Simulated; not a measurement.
# Cu4CoSb2S7, revPBE +U: a self-consistent calculation at fixed positions

Program: an electronic-structure code (development build), plane waves with its own PAW datasets. The cell is a slab in vacuum. It was generated, and needn't be a real material.

## Input

Lengths are in Å, energies in eV and positions fractional. Keys for the starting density, mixing and convergence are left out.

```yaml
crystal:
  lattice:
    - [5.408282, 0.0, 0.0]
    - [-3.352595, -11.31255, 0.0]
    - [0.0, 0.0, 21.50034096]
  atoms:
    - { symbol: Cu, position: [0.767989, 0.167414, 0.4482779], spin: 1.0 }
    - { symbol: Cu, position: [0.323927, 0.226998, 0.57134075], spin: 1.0 }
    - { symbol: Cu, position: [0.388521, 0.39564, 0.41269284], spin: 1.0 }
    - { symbol: Cu, position: [0.718591, 0.000366, 0.60465743], spin: 1.0 }
    - { symbol: Co, position: [0.556391, 0.695947, 0.50850242], spin: 3.0 }
    - { symbol: Sb, position: [0.946114, 0.46503, 0.54215688] }
    - { symbol: Sb, position: [0.173649, 0.924947, 0.47532712] }
    - { symbol: S, position: [0.969938, 0.014138, 0.39534257] }
    - { symbol: S, position: [0.279142, 0.609079, 0.58672004] }
    - { symbol: S, position: [0.327277, 0.771598, 0.43197162] }
    - { symbol: S, position: [0.090035, 0.317759, 0.49501751] }
    - { symbol: S, position: [0.495669, 0.080969, 0.52174426] }
    - { symbol: S, position: [0.703777, 0.536329, 0.46491709] }
    - { symbol: S, position: [0.895061, 0.846007, 0.55607011] }
kpoints:
  mp_grid: { grid: [4, 2, 1], shift: [0.5, 0.5, 0.0] }
magnetization:
  spin_polarized: true
scf:
  occupations: { method: fermi_dirac }
hamiltonian:
  pseudopotentials: { kind: paw }
  xc: revpbe
  hubbard:
    projectors: all-electron-ortho-atomic
    sites:
      - { species: Co, l: d, u_eff: 2.66 }
      - { species: Cu, l: d, u_eff: 1.5 }
efield:
  axis: 3
  dipole_correction: true
basis:
  ecutwfc: 420
```

## Result

- Free energy: -50953.6518 eV per cell, -3639.5466 eV per atom (its zero depends on the PAW datasets)
- Energy extrapolated to zero smearing: -50953.6202 eV per cell
- Valence electrons: 165
- k-points at the start of the run: 4
- Spin: collinear
- Total spin moment of the cell: about 2.9 μB

Electrons near each atom are the smooth valence density's integral over a sphere (radii in Å: Cu 1.40, Co 1.39, Sb 1.40, S 1.32). The spheres may overlap, only waves up to 11 Å⁻¹ are summed, and the values aren't ionic charges. The spin moments are the program's own, from other spheres that don't overlap.

| Atom | Electrons | Spin moment, μB |
|---|---|---|
| Cu 1 | 18.42 | 0.00 |
| Cu 2 | 18.09 | 0.00 |
| Cu 3 | 18.20 | 0.00 |
| Cu 4 | 18.05 | 0.00 |
| Co 5 | 16.26 | 2.37 |
| Sb 6 | 13.25 | 0.00 |
| Sb 7 | 13.24 | 0.00 |
| S 8 | 5.16 | 0.01 |
| S 9 | 5.38 | 0.06 |
| S 10 | 5.26 | 0.05 |
| S 11 | 5.44 | 0.01 |
| S 12 | 5.45 | 0.01 |
| S 13 | 5.37 | 0.03 |
| S 14 | 5.39 | 0.02 |

Long-wave Fourier components of the smooth valence density, as its integral over the cell times exp(-iG·r), in electrons:

| h k l | d, Å | Re | Im |
|---|---|---|---|
| 0 0 1 | 21.500 | -150 | 4.64 |
| 0 1 0 | 11.313 | 11.3 | -19.9 |
| 0 0 2 | 10.750 | 110 | -6.96 |
| 0 1 1 | 10.011 | -11.4 | 25.0 |
| 0 1 -1 | 10.011 | -5.39 | 8.76 |
| 0 1 2 | 7.793 | 6.25 | -20.4 |
| 0 1 -2 | 7.793 | -3.60 | 3.41 |
| 0 0 3 | 7.167 | -58.4 | 5.71 |
| 0 1 3 | 6.054 | 0.82 | 5.57 |
| 0 1 -3 | 6.054 | 11.3 | -12.1 |
| 0 2 0 | 5.656 | 6.09 | 0.07 |
| 0 2 1 | 5.470 | 5.28 | 4.37 |
| 0 2 -1 | 5.470 | -10.4 | -2.63 |
| 0 0 4 | 5.375 | 11.4 | -1.30 |

This state isn't known to be the ground state.
